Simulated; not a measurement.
# Au2F8Na4, a composed functional: a self-consistent calculation at fixed positions

Program: an electronic-structure code (development build), plane waves with its own PAW datasets. The cell is a known structure type with other elements put in, at an estimated volume. It was generated, and needn't be a real material.

## Input

Lengths are in Å, energies in eV and positions fractional. Keys for the starting density, mixing and convergence are left out.

```yaml
crystal:
  lattice:
    - [3.337435, 0.0, 0.0]
    - [0.0, 9.572013, 0.0]
    - [-0.249066, 0.0, 5.727578]
  atoms:
    - { symbol: Au, position: [0.0, 0.0, 0.0] }
    - { symbol: Au, position: [0.0, 0.5, 0.5] }
    - { symbol: F, position: [0.5671, 0.45, 0.268] }
    - { symbol: F, position: [0.4329, 0.95, 0.232] }
    - { symbol: F, position: [0.4329, 0.55, 0.732] }
    - { symbol: F, position: [0.5671, 0.05, 0.768] }
    - { symbol: Na, position: [0.5137, 0.1825, 0.423] }
    - { symbol: Na, position: [0.4863, 0.6825, 0.077] }
    - { symbol: Na, position: [0.4863, 0.8175, 0.577] }
    - { symbol: Na, position: [0.5137, 0.3175, 0.923] }
    - { symbol: F, position: [0.0073, 0.1881, 0.1283] }
    - { symbol: F, position: [0.9927, 0.6881, 0.3717] }
    - { symbol: F, position: [0.9927, 0.8119, 0.8717] }
    - { symbol: F, position: [0.0073, 0.3119, 0.6283] }
kpoints:
  mp_grid: { grid: [5, 2, 3], shift: [0.5, 0.5, 0.5] }
magnetization:
  spin_polarized: false
scf:
  occupations: { method: fermi_dirac }
  lower_state_search: "off"
hamiltonian:
  pseudopotentials: { kind: paw }
  xc: { exchange: rpw86, correlation: pbe }
basis:
  ecutwfc: 420
```

## Result

- Free energy: -38962.7276 eV per cell, -2783.0520 eV per atom (its zero depends on the PAW datasets)
- Energy extrapolated to zero smearing: -38962.6015 eV per cell
- Valence electrons: 130
- k-points at the start of the run: 8
- Spin: not polarised

Electrons near each atom are the smooth valence density's integral over a sphere (radii in Å: Au 1.40, F 0.96, Na 1.40). The spheres may overlap, only waves up to 11 Å⁻¹ are summed, and the values aren't ionic charges.

| Atom | Electrons |
|---|---|
| Au 1 | 18.36 |
| Au 2 | 18.36 |
| F 3 | 6.75 |
| F 4 | 6.75 |
| F 5 | 6.75 |
| F 6 | 6.75 |
| Na 7 | 8.33 |
| Na 8 | 8.33 |
| Na 9 | 8.33 |
| Na 10 | 8.33 |
| F 11 | 6.77 |
| F 12 | 6.77 |
| F 13 | 6.77 |
| F 14 | 6.77 |

Long-wave Fourier components of the smooth valence density, as its integral over the cell times exp(-iG·r), in electrons:

| h k l | d, Å | Re | Im |
|---|---|---|---|
| 0 1 1 | 4.915 | 29.3 | 0.00 |
| 0 1 -1 | 4.915 | 29.3 | 0.00 |
| 0 2 0 | 4.786 | 12.9 | 0.00 |
| 0 2 1 | 3.673 | -7.96 | 0.00 |
| 0 2 -1 | 3.673 | 7.96 | 0.00 |
| 1 0 0 | 3.334 | -0.42 | 0.00 |
| 1 1 0 | 3.149 | 3.99 | 0.00 |
| 1 -1 0 | 3.149 | -3.99 | 0.00 |
| 0 0 2 | 2.864 | 15.2 | 0.00 |
| 1 1 -1 | 2.808 | 42.7 | 0.00 |
| 1 -1 -1 | 2.808 | 42.7 | 0.00 |
| 0 3 1 | 2.787 | 31.8 | 0.00 |
| 0 3 -1 | 2.787 | 31.8 | 0.00 |
| 0 1 2 | 2.744 | 1.42 | 0.00 |

This state isn't known to be the ground state.
